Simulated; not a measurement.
# Na4O4Pt2, a composed functional: a self-consistent calculation at fixed positions

Program: an electronic-structure code (development build), plane waves with its own PAW datasets. The cell is strained, with displaced atoms. It was generated, and needn't be a real material.

## Input

Lengths are in Å, energies in eV and positions fractional. Keys for the starting density, mixing and convergence are left out.

```yaml
crystal:
  lattice:
    - [-0.009427, 6.06419, -0.011037]
    - [4.472542, -0.006929, -0.007169]
    - [2.24141, 1.521065, -4.751211]
  atoms:
    - { symbol: Na, position: [0.156799, 0.308332, 0.346277] }
    - { symbol: Na, position: [0.689955, 0.310034, 0.395267] }
    - { symbol: Na, position: [0.358503, 0.690703, 0.621493] }
    - { symbol: Na, position: [0.855793, 0.675456, 0.64209] }
    - { symbol: O, position: [0.225368, 0.867109, 0.248399] }
    - { symbol: O, position: [0.696685, 0.877349, 0.264495] }
    - { symbol: O, position: [0.350057, 0.173272, 0.684706] }
    - { symbol: O, position: [0.83487, 0.118733, 0.731661] }
    - { symbol: Pt, position: [0.026795, 0.993572, 0.976288] }
    - { symbol: Pt, position: [0.491082, 0.974629, 0.998857] }
kpoints:
  mp_grid: { grid: [3, 5, 4], shift: [0.0, 0.5, 0.0] }
magnetization:
  spin_polarized: false
scf:
  occupations: { method: fermi_dirac }
  lower_state_search: "off"
hamiltonian:
  pseudopotentials: { kind: paw }
  xc: { exchange: r2scan, correlation: pbe }
basis:
  ecutwfc: 500
```

## Result

- Free energy: -33298.6995 eV per cell, -3329.8700 eV per atom (its zero depends on the PAW datasets)
- Energy extrapolated to zero smearing: -33298.6995 eV per cell
- Valence electrons: 96
- k-points at the start of the run: 31
- Spin: not polarised

Electrons near each atom are the smooth valence density's integral over a sphere (radii in Å: Na 1.40, O 0.95, Pt 1.40). The spheres may overlap, only waves up to 11 Å⁻¹ are summed, and the values aren't ionic charges.

| Atom | Electrons |
|---|---|
| Na 1 | 8.52 |
| Na 2 | 8.68 |
| Na 3 | 8.59 |
| Na 4 | 8.47 |
| O 5 | 6.01 |
| O 6 | 5.71 |
| O 7 | 5.78 |
| O 8 | 5.83 |
| Pt 9 | 17.36 |
| Pt 10 | 17.89 |

Long-wave Fourier components of the smooth valence density, as the integral over the cell of the density times exp(-iG·r), in electrons:

| h k l | d, Å | Re | Im |
|---|---|---|---|
| 1 0 0 | 5.770 | -0.30 | -2.50 |
| 0 0 1 | 4.745 | 4.51 | 2.10 |
| 1 0 1 | 4.386 | -0.82 | -2.60 |
| 0 1 1 | 4.051 | 27.7 | 5.21 |
| 0 1 0 | 4.041 | 28.6 | 1.70 |
| 1 -1 0 | 3.541 | -1.61 | 0.48 |
| 1 1 1 | 3.534 | -3.44 | -0.45 |
| 1 0 -1 | 3.212 | 2.84 | -4.26 |
| 1 -1 -1 | 3.133 | -1.52 | -3.42 |
| 1 1 0 | 3.119 | -0.20 | -4.46 |
| 2 0 1 | 2.891 | 0.23 | 2.86 |
| 2 0 0 | 2.885 | -0.96 | 3.88 |
| 1 1 2 | 2.616 | 5.41 | 0.13 |
| 1 -1 1 | 2.613 | 3.39 | 2.43 |

This state isn't known to be the ground state.
